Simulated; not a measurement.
# Mn2Sb2S4Br3SmBi2O4, PBE: a self-consistent calculation at fixed positions

Program: an electronic-structure code (development build), plane waves with its own PAW datasets. The cell is a stack of two films. It was generated, and needn't be a real material.

## Input

Lengths are in Å, energies in eV and positions fractional. Keys for the starting density, mixing and convergence are left out.

```yaml
crystal:
  lattice:
    - [5.284806, 0.012643, -0.024736]
    - [-0.571241, -3.847847, 0.011984]
    - [-0.091718, -0.048089, 19.780236]
  atoms:
    - { symbol: Mn, position: [0.707111, 0.454502, 0.497692] }
    - { symbol: Sb, position: [0.243254, 0.731927, 0.086544] }
    - { symbol: Sb, position: [0.108475, 0.169357, 0.311726] }
    - { symbol: S, position: [0.524015, 0.355863, 0.049969] }
    - { symbol: S, position: [0.829957, 0.512387, 0.353845] }
    - { symbol: Br, position: [0.394079, 0.81453, 0.461723] }
    - { symbol: Br, position: [0.959121, 0.078962, 0.544] }
    - { symbol: S, position: [0.388946, 0.822794, 0.231793] }
    - { symbol: S, position: [0.930466, 0.109511, 0.171997] }
    - { symbol: Mn, position: [0.664961, 0.459478, 0.195651] }
    - { symbol: Br, position: [0.791881, 0.611703, 0.926298] }
    - { symbol: Sm, position: [0.785428, 0.581587, 0.752244] }
    - { symbol: Bi, position: [0.248625, 0.091537, 0.647751] }
    - { symbol: Bi, position: [0.304755, 0.116874, 0.849838] }
    - { symbol: O, position: [0.795921, 0.130147, 0.690717] }
    - { symbol: O, position: [0.274292, 0.581802, 0.688566] }
    - { symbol: O, position: [0.794121, 0.109256, 0.80929] }
    - { symbol: O, position: [0.287151, 0.571718, 0.799758] }
kpoints:
  mp_grid: { grid: [4, 5, 1], shift: [0.0, 0.5, 0.5] }
magnetization:
  spin_polarized: false
scf:
  occupations: { method: fermi_dirac }
  lower_state_search: "off"
hamiltonian:
  pseudopotentials: { kind: paw }
  xc: pbe
basis:
  ecutwfc: 420
```

## Result

- Free energy: -68022.6751 eV per cell, -3779.0375 eV per atom (its zero depends on the PAW datasets)
- Energy extrapolated to zero smearing: -68022.0165 eV per cell
- Valence electrons: 175
- k-points at the start of the run: 11
- Spin: not polarised

Electrons near each atom are the smooth valence density's integral over a sphere (radii in Å: Mn 1.40, Sb 1.40, S 1.32, Br 1.40, Sm 1.40, Bi 1.40, O 0.95). The spheres may overlap, only waves up to 11 Å⁻¹ are summed, and the values aren't ionic charges.

| Atom | Electrons |
|---|---|
| Mn 1 | 14.22 |
| Sb 2 | 12.91 |
| Sb 3 | 12.98 |
| S 4 | 5.24 |
| S 5 | 5.29 |
| Br 6 | 6.08 |
| Br 7 | 6.28 |
| S 8 | 5.28 |
| S 9 | 5.32 |
| Mn 10 | 14.37 |
| Br 11 | 6.00 |
| Sm 12 | 13.81 |
| Bi 13 | 12.87 |
| Bi 14 | 12.67 |
| O 15 | 5.58 |
| O 16 | 5.67 |
| O 17 | 5.57 |
| O 18 | 5.64 |

Long-wave Fourier components of the smooth valence density, as its integral over the cell times exp(-iG·r), in electrons:

| h k l | d, Å | Re | Im |
|---|---|---|---|
| 0 0 1 | 19.779 | -4.82 | 12.0 |
| 0 0 2 | 9.890 | -31.4 | -10.6 |
| 0 0 3 | 6.593 | -20.6 | -11.7 |
| 1 0 0 | 5.226 | 0.33 | 0.62 |
| 1 0 -1 | 5.063 | -10.0 | -10.1 |
| 1 0 1 | 5.042 | -5.41 | -9.36 |
| 0 0 4 | 4.945 | 8.69 | -4.88 |
| 1 0 -2 | 4.636 | -3.71 | -3.70 |
| 1 0 2 | 4.604 | -12.6 | 6.03 |
| 1 0 -3 | 4.112 | 15.9 | -25.4 |
| 1 0 3 | 4.078 | 17.3 | -20.4 |
| 0 0 5 | 3.956 | -18.2 | -10.5 |
| 0 1 0 | 3.846 | -13.7 | -11.0 |
| 0 1 1 | 3.779 | -0.78 | 18.0 |

This state isn't known to be the ground state.
